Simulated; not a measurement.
# GaMn3N, a composed functional: a self-consistent calculation at fixed positions

Program: an electronic-structure code (development build), plane waves with its own PAW datasets. The cell is strained, with displaced atoms. It was generated, and needn't be a real material.

## Input

Lengths are in Å, energies in eV and positions fractional. Keys for the starting density, mixing and convergence are left out.

```yaml
crystal:
  lattice:
    - [3.813349, 0.015523, -0.009519]
    - [0.015523, 4.001753, -0.006331]
    - [-0.009519, -0.006331, 3.952823]
  atoms:
    - { symbol: Ga, position: [0.999089, 0.016394, 0.999489] }
    - { symbol: Mn, position: [0.975317, 0.464261, 0.507048], spin: -4.5 }
    - { symbol: Mn, position: [0.50426, 0.000838, 0.489614], spin: 4.5 }
    - { symbol: Mn, position: [0.512803, 0.512797, 0.991812], spin: 4.5 }
    - { symbol: "N", position: [0.515337, 0.507786, 0.497115] }
kpoints:
  mp_grid: { grid: [3, 3, 3], shift: [0, 0, 0] }
magnetization:
  spin_polarized: true
scf:
  occupations: { method: fermi_dirac }
hamiltonian:
  pseudopotentials: { kind: paw }
  xc: { preset: r2scan0, exx: 0.121 }
basis:
  ecutwfc: 500
```

## Result

The hybrid ran on the mesh above. Its free energy and density were then corrected to a 5×5×5 mesh, by adding the change that an r2SCAN run showed between the two meshes.

- Free energy: -15885.3764 eV per cell, -3177.0753 eV per atom (its zero depends on the PAW datasets)
- Valence electrons: 63
- k-points at the start of the run: 14
- Spin: collinear
- Total spin moment of the cell: about 3.6 μB

Electrons near each atom are the smooth valence density's integral over a sphere (radii in Å: Ga 1.40, Mn 1.40, N 1.02). The spheres may overlap, only waves up to 11 Å⁻¹ are summed, and the values aren't ionic charges. The spin moments are the program's own, from other spheres that don't overlap.

| Atom | Electrons | Spin moment, μB |
|---|---|---|
| Ga 1 | 12.28 | -0.12 |
| Mn 2 | 15.15 | -3.02 |
| Mn 3 | 14.76 | 3.23 |
| Mn 4 | 14.81 | 3.21 |
| N 5 | 5.31 | -0.03 |

Long-wave Fourier components of the smooth valence density, as the integral over the cell of the density times exp(-iG·r), in electrons:

| h k l | d, Å | Re | Im |
|---|---|---|---|
| 0 1 0 | 4.002 | -5.25 | -2.66 |
| 0 0 1 | 3.953 | -5.49 | 0.33 |
| 1 0 0 | 3.813 | -5.46 | 3.55 |
| 0 1 -1 | 2.817 | 1.72 | 3.54 |
| 0 1 1 | 2.808 | 1.83 | 0.50 |
| 1 1 0 | 2.772 | 2.54 | -6.29 |
| 1 0 -1 | 2.751 | 2.23 | -1.93 |
| 1 -1 0 | 2.750 | 1.98 | 1.69 |
| 1 0 1 | 2.738 | 2.05 | -0.60 |
| 1 1 -1 | 2.276 | 29.5 | 0.54 |
| 1 1 1 | 2.263 | 29.8 | 1.76 |
| 1 -1 -1 | 2.259 | 30.2 | -0.40 |
| 1 -1 1 | 2.256 | 30.1 | 0.79 |
| 0 2 0 | 2.001 | 30.7 | 0.35 |

This state isn't known to be the ground state. The atoms' spin moments are those before the correction to the finer mesh.
